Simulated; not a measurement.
# Cu8Ba2Hf6, PBE: a self-consistent calculation at fixed positions

Program: an electronic-structure code (development build), plane waves with its own PAW datasets. The cell is disordered. It was generated, and needn't be a real material.

## Input

Lengths are in Å, energies in eV and positions fractional. Keys for the starting density, mixing and convergence are left out.

```yaml
crystal:
  lattice:
    - [7.460652, 1.328952, -0.515837]
    - [0.709693, 6.878945, 0.44098]
    - [-0.348032, -0.316433, 5.739274]
  atoms:
    - { symbol: Cu, position: [0.750881, 0.847835, 0.24428] }
    - { symbol: Cu, position: [0.063293, 0.698413, 0.354028] }
    - { symbol: Cu, position: [0.109001, 0.270884, 0.707822] }
    - { symbol: Cu, position: [0.673107, 0.288604, 0.186281] }
    - { symbol: Ba, position: [0.9927, 0.038306, 0.056045] }
    - { symbol: Ba, position: [0.427646, 0.548068, 0.849339] }
    - { symbol: Hf, position: [0.812055, 0.508665, 0.474326] }
    - { symbol: Hf, position: [0.839258, 0.497711, 0.976926] }
    - { symbol: Hf, position: [0.402663, 0.912814, 0.148298] }
    - { symbol: Hf, position: [0.601692, 0.06008, 0.856292] }
    - { symbol: Hf, position: [0.213709, 0.360246, 0.16325] }
    - { symbol: Hf, position: [0.876506, 0.074106, 0.535747] }
    - { symbol: Cu, position: [0.38234, 0.601689, 0.365432] }
    - { symbol: Cu, position: [0.507185, 0.161023, 0.424428] }
    - { symbol: Cu, position: [0.044332, 0.643815, 0.749667] }
    - { symbol: Cu, position: [0.374154, 0.911313, 0.587965] }
kpoints:
  mp_grid: { grid: [3, 3, 3], shift: [0.0, 0.0, 0.0] }
magnetization:
  spin_polarized: false
scf:
  occupations: { method: gaussian, width: 0.0929 }
  lower_state_search: "off"
hamiltonian:
  pseudopotentials: { kind: paw }
  xc: pbe
basis:
  ecutwfc: 420
```

## Result

- Free energy: -159218.1966 eV per cell, -9951.1373 eV per atom (its zero depends on the PAW datasets)
- Energy extrapolated to zero smearing: -159218.1666 eV per cell
- Valence electrons: 328
- k-points at the start of the run: 14
- Spin: not polarised

Electrons near each atom are the smooth valence density's integral over a sphere (radii in Å: Cu 1.40, Ba 1.40, Hf 1.40). The spheres may overlap, only waves up to 11 Å⁻¹ are summed, and the values aren't ionic charges.

| Atom | Electrons |
|---|---|
| Cu 1 | 19.01 |
| Cu 2 | 18.87 |
| Cu 3 | 18.69 |
| Cu 4 | 19.13 |
| Ba 5 | 7.76 |
| Ba 6 | 7.66 |
| Hf 7 | 24.21 |
| Hf 8 | 24.23 |
| Hf 9 | 24.29 |
| Hf 10 | 24.21 |
| Hf 11 | 24.14 |
| Hf 12 | 24.21 |
| Cu 13 | 18.81 |
| Cu 14 | 18.96 |
| Cu 15 | 18.76 |
| Cu 16 | 18.66 |

Long-wave Fourier components of the smooth valence density, as its integral over the cell times exp(-iG·r), in electrons:

| h k l | d, Å | Re | Im |
|---|---|---|---|
| 1 0 0 | 7.239 | 2.00 | 19.8 |
| 0 1 0 | 6.667 | -1.70 | -8.36 |
| 1 1 0 | 5.747 | -37.9 | 11.1 |
| 0 0 1 | 5.700 | -21.5 | -36.9 |
| 1 0 -1 | 4.825 | -10.5 | -25.8 |
| 0 1 1 | 4.424 | 3.02 | -1.99 |
| 1 -1 0 | 4.348 | -67.5 | -1.89 |
| 0 1 -1 | 4.246 | -20.7 | -21.5 |
| 1 1 -1 | 4.213 | -40.5 | 2.98 |
| 1 0 1 | 4.197 | -9.78 | 30.4 |
| 1 1 1 | 3.899 | -12.2 | -16.3 |
| 1 -1 -1 | 3.662 | 2.63 | 13.8 |
| 2 1 0 | 3.622 | -11.2 | 15.8 |
| 2 0 0 | 3.619 | 0.20 | 28.1 |

This state isn't known to be the ground state.
